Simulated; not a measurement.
# Sn2Al2B2, revPBE: a self-consistent calculation at fixed positions

Program: an electronic-structure code (development build), plane waves with its own PAW datasets. The cell is a known structure type with other elements put in, then strained and with its atoms displaced. It was generated, and needn't be a real material.

## Input

Lengths are in Å, energies in eV and positions fractional. Keys for the starting density, mixing and convergence are left out.

```yaml
crystal:
  lattice:
    - [3.49782, 0.038486, 0.004031]
    - [1.665158, -7.753505, -0.119049]
    - [-0.003899, -0.053806, -3.40997]
  atoms:
    - { symbol: Sn, position: [0.46342, 0.157064, 0.765941] }
    - { symbol: Sn, position: [0.631179, 0.815413, 0.243241] }
    - { symbol: Al, position: [0.182547, 0.608335, 0.729571] }
    - { symbol: Al, position: [0.778306, 0.396539, 0.274905] }
    - { symbol: B, position: [0.95159, 0.061909, 0.264088] }
    - { symbol: B, position: [0.04474, 0.929546, 0.769184] }
kpoints:
  mp_grid: { grid: [5, 3, 5], shift: [0.5, 0.0, 0.0] }
magnetization:
  spin_polarized: false
scf:
  occupations: { method: fermi_dirac }
  lower_state_search: "off"
hamiltonian:
  pseudopotentials: { kind: paw }
  xc: revpbe
basis:
  ecutwfc: 420
```

## Result

- Free energy: -13448.5767 eV per cell, -2241.4294 eV per atom (its zero depends on the PAW datasets)
- Energy extrapolated to zero smearing: -13448.5415 eV per cell
- Valence electrons: 40
- k-points at the start of the run: 38
- Spin: not polarised

Electrons near each atom are the smooth valence density's integral over a sphere (radii in Å: Sn 1.40, Al 1.40, B 1.15). The spheres may overlap, only waves up to 11 Å⁻¹ are summed, and the values aren't ionic charges.

| Atom | Electrons |
|---|---|
| Sn 1 | 12.42 |
| Sn 2 | 12.42 |
| Al 3 | 2.01 |
| Al 4 | 1.92 |
| B 5 | 2.80 |
| B 6 | 2.81 |

Long-wave Fourier components of the smooth valence density, as its integral over the cell times exp(-iG·r), in electrons:

| h k l | d, Å | Re | Im |
|---|---|---|---|
| 0 1 0 | 7.769 | 13.2 | 1.23 |
| 0 2 0 | 3.884 | -7.52 | -1.74 |
| 1 0 0 | 3.428 | -11.3 | 4.65 |
| 0 0 1 | 3.409 | 1.09 | -0.03 |
| 1 1 0 | 3.396 | -11.2 | 3.40 |
| 0 1 1 | 3.158 | 13.7 | 0.98 |
| 0 1 -1 | 3.086 | -12.0 | -1.45 |
| 1 -1 0 | 2.928 | 1.79 | -0.34 |
| 1 2 0 | 2.869 | 2.36 | -0.02 |
| 0 2 1 | 2.603 | 9.94 | 1.69 |
| 0 3 0 | 2.590 | -12.9 | -3.58 |
| 0 2 -1 | 2.523 | -10.5 | -2.15 |
| 1 0 -1 | 2.428 | -7.78 | 1.88 |
| 1 1 1 | 2.412 | -7.65 | 1.80 |

This state isn't known to be the ground state.
